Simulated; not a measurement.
# Bi2O9PbNb2, PBE: a self-consistent calculation at fixed positions

Program: an electronic-structure code (development build), plane waves with its own PAW datasets. The cell is strained, with displaced atoms. It was generated, and needn't be a real material.

## Input

Lengths are in Å, energies in eV and positions fractional. Keys for the starting density, mixing and convergence are left out.

```yaml
crystal:
  lattice:
    - [-2.799765, 2.803469, -0.017018]
    - [2.896114, 0.017207, 13.01326]
    - [2.79841, 2.802117, 0.024727]
  atoms:
    - { symbol: Bi, position: [0.200364, 0.400556, 0.816573] }
    - { symbol: Bi, position: [0.787923, 0.596758, 0.199504] }
    - { symbol: O, position: [0.257932, 0.499258, 0.239376] }
    - { symbol: O, position: [0.491447, 0.998331, 0.505704] }
    - { symbol: Pb, position: [0.001999, 0.004078, 0.998115] }
    - { symbol: O, position: [0.080204, 0.180211, 0.407306] }
    - { symbol: O, position: [0.399962, 0.819818, 0.065842] }
    - { symbol: Nb, position: [0.422698, 0.827418, 0.571061] }
    - { symbol: Nb, position: [0.586321, 0.178306, 0.406078] }
    - { symbol: O, position: [0.332109, 0.646026, 0.668424] }
    - { symbol: O, position: [0.685271, 0.347083, 0.314396] }
    - { symbol: O, position: [0.902533, 0.827226, 0.579945] }
    - { symbol: O, position: [0.583797, 0.172293, 0.911677] }
    - { symbol: O, position: [0.769829, 0.497923, 0.748443] }
kpoints:
  mp_grid: { grid: [5, 2, 5], shift: [0.0, 0.5, 0.5] }
magnetization:
  spin_polarized: false
scf:
  occupations: { method: fermi_dirac }
  lower_state_search: "off"
hamiltonian:
  pseudopotentials: { kind: paw }
  xc: pbe
basis:
  ecutwfc: 420
```

## Result

- Free energy: -50912.7393 eV per cell, -3636.6242 eV per atom (its zero depends on the PAW datasets)
- Energy extrapolated to zero smearing: -50912.7211 eV per cell
- Valence electrons: 124
- k-points at the start of the run: 25
- Spin: not polarised

Electrons near each atom are the smooth valence density's integral over a sphere (radii in Å: Bi 1.40, O 0.95, Pb 1.40, Nb 1.40). The spheres may overlap, only waves up to 11 Å⁻¹ are summed, and the values aren't ionic charges.

| Atom | Electrons |
|---|---|
| Bi 1 | 12.55 |
| Bi 2 | 12.53 |
| O 3 | 5.62 |
| O 4 | 5.58 |
| Pb 5 | 11.71 |
| O 6 | 5.73 |
| O 7 | 5.72 |
| Nb 8 | 11.68 |
| Nb 9 | 11.68 |
| O 10 | 5.45 |
| O 11 | 5.48 |
| O 12 | 5.73 |
| O 13 | 5.73 |
| O 14 | 5.61 |

Long-wave Fourier components of the smooth valence density, as its integral over the cell times exp(-iG·r), in electrons:

| h k l | d, Å | Re | Im |
|---|---|---|---|
| 0 1 0 | 12.991 | -1.29 | -0.92 |
| 0 2 0 | 6.496 | 7.17 | 0.13 |
| 0 3 0 | 4.330 | -17.9 | 0.85 |
| 0 1 1 | 3.922 | -10.3 | -0.67 |
| 1 -1 0 | 3.922 | -8.47 | 1.11 |
| 1 0 0 | 3.912 | -9.17 | 0.47 |
| 0 0 1 | 3.908 | -7.27 | -1.03 |
| 0 2 1 | 3.619 | 0.90 | 1.04 |
| 1 -2 0 | 3.615 | 0.51 | -1.19 |
| 1 1 0 | 3.591 | -0.29 | -1.54 |
| 0 1 -1 | 3.584 | -0.77 | -1.85 |
| 0 4 0 | 3.248 | -8.31 | -1.09 |
| 0 3 1 | 3.169 | 25.9 | -2.98 |
| 1 -3 0 | 3.164 | 25.7 | 0.42 |

This state isn't known to be the ground state.
